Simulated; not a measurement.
# CrF6Mg, r2SCAN +U: a self-consistent calculation at fixed positions

Program: an electronic-structure code (development build), plane waves with its own PAW datasets. The cell is strained, with displaced atoms. It was generated, and needn't be a real material.

## Input

Lengths are in Å, energies in eV and positions fractional. Keys for the starting density, mixing and convergence are left out.

```yaml
crystal:
  lattice:
    - [5.135763, -0.070496, 0.002555]
    - [-2.628933, 4.408683, -0.001604]
    - [0.0429, -2.915944, 4.372253]
  atoms:
    - { symbol: Cr, position: [0.988642, 0.002598, 0.992339] }
    - { symbol: F, position: [0.224502, 0.878372, 0.749829] }
    - { symbol: F, position: [0.858324, 0.095855, 0.766572] }
    - { symbol: F, position: [0.652055, 0.519002, 0.762793] }
    - { symbol: F, position: [0.744196, 0.103491, 0.260814] }
    - { symbol: F, position: [0.125925, 0.916971, 0.258282] }
    - { symbol: F, position: [0.356706, 0.493001, 0.236322] }
    - { symbol: Mg, position: [0.505058, 0.020392, 0.505577] }
kpoints:
  mp_grid: { grid: [4, 5, 4], shift: [0.5, 0.5, 0.5] }
magnetization:
  spin_polarized: true
scf:
  occupations: { method: methfessel_paxton, width: 0.0126 }
hamiltonian:
  pseudopotentials: { kind: paw }
  xc: r2scan
  hubbard:
    projectors: all-electron-ortho-atomic
    sites: [{ species: Cr, l: d, u_eff: 5.17 }]
basis:
  ecutwfc: 500
```

## Result

- Free energy: -10171.4337 eV per cell, -1271.4292 eV per atom (its zero depends on the PAW datasets)
- Energy extrapolated to zero smearing: -10171.4337 eV per cell
- Valence electrons: 66
- k-points at the start of the run: 40
- Spin: collinear
- Total spin moment of the cell: about 2.0 μB

Electrons near each atom are the smooth valence density's integral over a sphere (radii in Å: Cr 1.40, F 0.96, Mg 1.40). The spheres may overlap, only waves up to 11 Å⁻¹ are summed, and the values aren't ionic charges. The spin moments are the program's own, from other spheres that don't overlap.

| Atom | Electrons | Spin moment, μB |
|---|---|---|
| Cr 1 | 14.79 | 1.66 |
| F 2 | 6.78 | 0.01 |
| F 3 | 6.80 | -0.03 |
| F 4 | 6.79 | -0.03 |
| F 5 | 6.80 | 0.01 |
| F 6 | 6.75 | -0.04 |
| F 7 | 6.75 | -0.04 |
| Mg 8 | 10.09 | 0.00 |

Eigenvalues of the Hubbard occupation matrices (spin up; spin down):

- Cr 1 3d: 0.26 0.30 0.38 0.96 0.97; 0.10 0.11 0.15 0.25 0.28

Long-wave Fourier components of the smooth valence density, as its integral over the cell times exp(-iG·r), in electrons:

| h k l | d, Å | Re | Im |
|---|---|---|---|
| 0 0 1 | 4.372 | 3.72 | 0.69 |
| 1 -1 0 | 4.240 | 5.53 | 0.09 |
| 1 0 0 | 4.151 | 4.25 | 1.66 |
| 0 1 -1 | 4.148 | 4.12 | 0.57 |
| 1 -1 1 | 3.702 | 25.3 | 1.91 |
| 1 0 -1 | 3.638 | 23.5 | -0.45 |
| 0 1 0 | 3.638 | 24.8 | -0.56 |
| 1 -1 -1 | 2.645 | 9.82 | 2.21 |
| 1 0 1 | 2.625 | 8.97 | 1.62 |
| 0 1 -2 | 2.623 | 8.00 | -3.83 |
| 2 -1 0 | 2.567 | 2.17 | -0.38 |
| 1 -2 1 | 2.566 | 0.24 | 1.52 |
| 1 1 -1 | 2.505 | 2.35 | -1.34 |
| 1 -1 2 | 2.265 | -0.87 | 1.13 |

This state isn't known to be the ground state.
